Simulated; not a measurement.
# N8Mo8, r2SCAN: a self-consistent calculation at fixed positions

Program: an electronic-structure code (development build), plane waves with its own PAW datasets. The cell matches entry 1532798 of the Crystallography Open Database, at 0.998 times its volume per atom.

## Input

Lengths are in Å, energies in eV and positions fractional. Keys for the starting density, mixing and convergence are left out.

```yaml
crystal:
  lattice:
    - [5.732536, 0.0, 0.0]
    - [2.866263, 4.964519, 0.0]
    - [0.0, 0.0, 5.614869]
  atoms:
    - { symbol: "N", position: [0.6666, 0.6667, 0.82638] }
    - { symbol: "N", position: [0.3333, 0.3333, 0.32638] }
    - { symbol: Mo, position: [0.0, 0.0, 0.55634] }
    - { symbol: Mo, position: [0.0, 0.0, 0.05634] }
    - { symbol: Mo, position: [0.97706, 0.51147, 0.5563] }
    - { symbol: Mo, position: [0.48853, 0.48853, 0.05629] }
    - { symbol: Mo, position: [0.51147, 0.97706, 0.5563] }
    - { symbol: Mo, position: [0.02294, 0.48853, 0.05629] }
    - { symbol: Mo, position: [0.51147, 0.51147, 0.5563] }
    - { symbol: Mo, position: [0.48853, 0.02294, 0.05629] }
    - { symbol: "N", position: [0.33516, 0.83242, 0.29884] }
    - { symbol: "N", position: [0.16759, 0.16758, 0.79884] }
    - { symbol: "N", position: [0.83241, 0.33517, 0.29884] }
    - { symbol: "N", position: [0.66484, 0.16758, 0.79884] }
    - { symbol: "N", position: [0.83241, 0.83242, 0.29884] }
    - { symbol: "N", position: [0.16759, 0.66483, 0.79884] }
kpoints:
  mp_grid: { grid: [4, 4, 3], shift: [0.0, 0.0, 0.0] }
magnetization:
  spin_polarized: false
scf:
  occupations: { method: fermi_dirac }
  lower_state_search: "off"
hamiltonian:
  pseudopotentials: { kind: paw }
  xc: r2scan
basis:
  ecutwfc: 500
```

## Result

- Free energy: -42827.4693 eV per cell, -2676.7168 eV per atom (its zero depends on the PAW datasets)
- Energy extrapolated to zero smearing: -42827.3583 eV per cell
- Valence electrons: 152
- k-points at the start of the run: 17
- Spin: not polarised

Electrons near each atom are the smooth valence density's integral over a sphere (radii in Å: N 1.02, Mo 1.40). The spheres may overlap, only waves up to 11 Å⁻¹ are summed, and the values aren't ionic charges.

| Atom | Electrons |
|---|---|
| N 1 | 5.09 |
| N 2 | 5.09 |
| Mo 3 | 13.16 |
| Mo 4 | 13.16 |
| Mo 5 | 13.21 |
| Mo 6 | 13.21 |
| Mo 7 | 13.21 |
| Mo 8 | 13.21 |
| Mo 9 | 13.21 |
| Mo 10 | 13.21 |
| N 11 | 5.09 |
| N 12 | 5.09 |
| N 13 | 5.09 |
| N 14 | 5.09 |
| N 15 | 5.09 |
| N 16 | 5.09 |

Long-wave Fourier components of the smooth valence density, as its integral over the cell times exp(-iG·r), in electrons:

| h k l | d, Å | Re | Im |
|---|---|---|---|
| 1 0 0 | 4.965 | -0.29 | 0.00 |
| 1 1 0 | 4.965 | -0.29 | 0.00 |
| 0 1 0 | 4.965 | -0.29 | 0.00 |
| 1 0 1 | 3.719 | -1.40 | -4.11 |
| 1 0 -1 | 3.719 | 1.40 | -4.11 |
| 1 1 1 | 3.719 | 1.40 | 4.11 |
| 1 1 -1 | 3.719 | -1.40 | 4.11 |
| 0 1 1 | 3.719 | -1.40 | -4.11 |
| 0 1 -1 | 3.719 | 1.40 | -4.11 |
| 2 1 0 | 2.866 | 0.74 | 0.00 |
| 1 -1 0 | 2.866 | 0.74 | 0.00 |
| 1 2 0 | 2.866 | 0.74 | 0.00 |
| 0 0 2 | 2.807 | 24.3 | -21.0 |
| 2 0 0 | 2.482 | 36.8 | 0.00 |

This state isn't known to be the ground state.
